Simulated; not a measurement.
# Ag2La2, PBE: a self-consistent calculation at fixed positions

Program: an electronic-structure code (development build), plane waves with its own PAW datasets. The cell is strained, with displaced atoms. It was generated, and needn't be a real material.

## Input

Lengths are in Å, energies in eV and positions fractional. Keys for the starting density, mixing and convergence are left out.

```yaml
crystal:
  lattice:
    - [7.592853, -0.040073, 0.016851]
    - [-0.020036, 3.815547, -0.004446]
    - [0.008426, -0.004446, 3.855388]
  atoms:
    - { symbol: Ag, position: [0.004611, 0.0163, 0.016319] }
    - { symbol: Ag, position: [0.480719, 0.984465, 0.927949] }
    - { symbol: La, position: [0.245313, 0.512057, 0.587334] }
    - { symbol: La, position: [0.779299, 0.554752, 0.526692] }
kpoints:
  mp_grid: { grid: [3, 5, 5], shift: [0.5, 0.0, 0.0] }
magnetization:
  spin_polarized: false
scf:
  occupations: { method: fermi_dirac }
  lower_state_search: "off"
hamiltonian:
  pseudopotentials: { kind: paw }
  xc: pbe
basis:
  ecutwfc: 420
```

## Result

- Free energy: -27681.9071 eV per cell, -6920.4768 eV per atom (its zero depends on the PAW datasets)
- Energy extrapolated to zero smearing: -27681.8269 eV per cell
- Valence electrons: 60
- k-points at the start of the run: 38
- Spin: not polarised

Electrons near each atom are the smooth valence density's integral over a sphere (radii in Å: Ag 1.40, La 1.40). The spheres may overlap, only waves up to 11 Å⁻¹ are summed, and the values aren't ionic charges.

| Atom | Electrons |
|---|---|
| Ag 1 | 18.14 |
| Ag 2 | 18.08 |
| La 3 | 8.25 |
| La 4 | 8.19 |

Long-wave Fourier components of the smooth valence density, as its integral over the cell times exp(-iG·r), in electrons:

| h k l | d, Å | Re | Im |
|---|---|---|---|
| 1 0 0 | 7.593 | 2.07 | -2.82 |
| 0 0 1 | 3.855 | 17.4 | 8.88 |
| 0 1 0 | 3.815 | 18.3 | 2.26 |
| 2 0 0 | 3.796 | 18.0 | 4.36 |
| 1 0 1 | 3.444 | 2.85 | -9.66 |
| 1 0 -1 | 3.432 | -2.01 | 4.75 |
| 1 -1 0 | 3.424 | 0.20 | 0.73 |
| 1 1 0 | 3.395 | -1.99 | -4.12 |
| 0 1 -1 | 2.715 | 28.7 | -3.13 |
| 2 0 1 | 2.711 | 26.1 | 2.40 |
| 0 1 1 | 2.709 | 26.7 | 0.22 |
| 2 -1 0 | 2.705 | 29.6 | 2.56 |
| 2 0 -1 | 2.699 | 28.7 | -0.68 |
| 2 1 0 | 2.677 | 27.8 | -0.12 |

This state isn't known to be the ground state.
